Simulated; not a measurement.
# Ge2Cu6C2, r2SCAN: a self-consistent calculation at fixed positions

Program: an electronic-structure code (development build), plane waves with its own PAW datasets. The cell is a known structure type with other elements put in, at an estimated volume. It was generated, and needn't be a real material.

## Input

Lengths are in Å, energies in eV and positions fractional. Keys for the starting density, mixing and convergence are left out.

```yaml
crystal:
  lattice:
    - [0.0, 5.326033, 0.0]
    - [5.326033, 0.0, 0.0]
    - [2.663017, 2.663017, -3.993535]
  atoms:
    - { symbol: Ge, position: [0.75, 0.25, 0.5] }
    - { symbol: Ge, position: [0.25, 0.75, 0.5] }
    - { symbol: Cu, position: [0.7, 0.2, 0.0] }
    - { symbol: Cu, position: [0.2, 0.3, 0.0] }
    - { symbol: Cu, position: [0.3, 0.8, 0.0] }
    - { symbol: Cu, position: [0.8, 0.7, 0.0] }
    - { symbol: C, position: [0.0, 0.0, 0.0] }
    - { symbol: C, position: [0.5, 0.5, 0.0] }
    - { symbol: Cu, position: [0.25, 0.25, 0.5] }
    - { symbol: Cu, position: [0.75, 0.75, 0.5] }
kpoints:
  mp_grid: { grid: [4, 4, 5], shift: [0.5, 0.5, 0.5] }
magnetization:
  spin_polarized: false
scf:
  occupations: { method: methfessel_paxton, width: 0.0151 }
  lower_state_search: "off"
hamiltonian:
  pseudopotentials: { kind: paw }
  xc: r2scan
basis:
  ecutwfc: 500
```

## Result

- Free energy: -48890.8323 eV per cell, -4889.0832 eV per atom (its zero depends on the PAW datasets)
- Energy extrapolated to zero smearing: -48890.8324 eV per cell
- Valence electrons: 150
- k-points at the start of the run: 26
- Spin: not polarised

Electrons near each atom are the smooth valence density's integral over a sphere (radii in Å: Ge 1.40, Cu 1.40, C 1.06). The spheres may overlap, only waves up to 11 Å⁻¹ are summed, and the values aren't ionic charges.

| Atom | Electrons |
|---|---|
| Ge 1 | 13.10 |
| Ge 2 | 13.10 |
| Cu 3 | 19.25 |
| Cu 4 | 19.25 |
| Cu 5 | 19.25 |
| Cu 6 | 19.25 |
| C 7 | 4.08 |
| C 8 | 4.08 |
| Cu 9 | 19.05 |
| Cu 10 | 19.05 |

Long-wave Fourier components of the smooth valence density, as its integral over the cell times exp(-iG·r), in electrons:

| h k l | d, Å | Re | Im |
|---|---|---|---|
| 0 0 1 | 3.994 | 16.1 | 0.00 |
| 1 1 1 | 3.766 | 9.78 | 0.00 |
| 1 -1 0 | 3.766 | 9.78 | 0.00 |
| 1 1 0 | 2.740 | -10.6 | 0.00 |
| 1 1 2 | 2.740 | -10.7 | 0.00 |
| 1 -1 1 | 2.740 | -10.7 | 0.00 |
| 1 -1 -1 | 2.740 | -10.7 | 0.00 |
| 0 2 1 | 2.663 | 5.14 | 0.00 |
| 2 0 1 | 2.663 | 5.14 | 0.00 |
| 1 -2 0 | 2.283 | -28.0 | 0.00 |
| 2 -1 0 | 2.283 | 28.0 | 0.00 |
| 1 2 1 | 2.283 | 28.0 | 0.00 |
| 1 2 2 | 2.283 | 28.0 | 0.00 |
| 1 -2 -1 | 2.283 | -28.0 | 0.00 |

This state isn't known to be the ground state.
